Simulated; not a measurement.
# Os4S7Se, PBE +U: a self-consistent calculation at fixed positions

Program: an electronic-structure code (development build), plane waves with its own PAW datasets. The cell is a crystal's, with a point defect. It was generated, and needn't be a real material.

## Input

Lengths are in Å, energies in eV and positions fractional. Keys for the starting density, mixing and convergence are left out.

```yaml
crystal:
  lattice:
    - [5.791449, 0.057286, 0.047823]
    - [0.057286, 5.616997, 0.0218]
    - [0.047823, 0.0218, 5.778712]
  atoms:
    - { symbol: Os, position: [0.011271, 0.026576, 0.016049] }
    - { symbol: Os, position: [0.516017, 0.99616, 0.517065] }
    - { symbol: Os, position: [0.493101, 0.493096, 0.992738] }
    - { symbol: Os, position: [0.998123, 0.508053, 0.507741] }
    - { symbol: S, position: [0.383118, 0.390928, 0.418153] }
    - { symbol: Se, position: [0.122342, 0.637263, 0.918069] }
    - { symbol: S, position: [0.817069, 0.108288, 0.659652] }
    - { symbol: S, position: [0.593431, 0.874979, 0.133456] }
    - { symbol: S, position: [0.594055, 0.642485, 0.641573] }
    - { symbol: S, position: [0.918384, 0.356303, 0.119004] }
    - { symbol: S, position: [0.083533, 0.863007, 0.369254] }
    - { symbol: S, position: [0.33408, 0.10964, 0.895576] }
kpoints:
  mp_grid: { grid: [3, 3, 3], shift: [0.0, 0.0, 0.5] }
magnetization:
  spin_polarized: false
scf:
  occupations: { method: fermi_dirac }
  lower_state_search: "off"
hamiltonian:
  pseudopotentials: { kind: paw }
  xc: pbe
  hubbard:
    projectors: all-electron-ortho-atomic
    sites: [{ species: Os, l: d, u: 1.87, j: 0.76 }]
total_charge: 1
basis:
  ecutwfc: 420
```

## Result

- Free energy: -57330.1918 eV per cell, -4777.5160 eV per atom (its zero depends on the PAW datasets)
- Energy extrapolated to zero smearing: -57330.0997 eV per cell
- Valence electrons: 121
- k-points at the start of the run: 14
- Spin: not polarised

Electrons near each atom are the smooth valence density's integral over a sphere (radii in Å: Os 1.40, S 1.32, Se 1.40). The spheres may overlap, only waves up to 11 Å⁻¹ are summed, and the values aren't ionic charges.

| Atom | Electrons |
|---|---|
| Os 1 | 15.84 |
| Os 2 | 15.41 |
| Os 3 | 15.03 |
| Os 4 | 14.94 |
| S 5 | 5.47 |
| Se 6 | 15.50 |
| S 7 | 5.73 |
| S 8 | 5.42 |
| S 9 | 5.78 |
| S 10 | 5.94 |
| S 11 | 5.57 |
| S 12 | 5.83 |

Eigenvalues of the Hubbard occupation matrices (for one spin):

- Os 1 5d: 0.56 0.57 0.78 0.81 0.84
- Os 2 5d: 0.52 0.55 0.77 0.81 0.86
- Os 3 5d: 0.49 0.51 0.83 0.85 0.86
- Os 4 5d: 0.50 0.50 0.80 0.84 0.86

Long-wave Fourier components of the smooth valence density, as its integral over the cell times exp(-iG·r), in electrons:

| h k l | d, Å | Re | Im |
|---|---|---|---|
| 1 0 0 | 5.790 | 6.59 | -7.58 |
| 0 0 1 | 5.778 | 9.78 | 6.30 |
| 0 1 0 | 5.616 | -5.22 | 6.81 |
| 1 0 1 | 4.124 | 9.67 | -11.0 |
| 1 1 0 | 4.072 | 0.47 | 9.42 |
| 1 0 -1 | 4.057 | 6.03 | -8.74 |
| 0 1 1 | 4.042 | -7.14 | -1.05 |
| 0 1 -1 | 4.012 | -1.29 | 5.76 |
| 1 -1 0 | 3.991 | -9.02 | 3.28 |
| 1 1 1 | 3.355 | 27.4 | 0.95 |
| 1 1 -1 | 3.302 | 36.1 | 2.60 |
| 1 -1 1 | 3.293 | 23.3 | -5.76 |
| 1 -1 -1 | 3.275 | 23.0 | 5.04 |
| 2 0 0 | 2.895 | 36.8 | -10.9 |

This state isn't known to be the ground state.
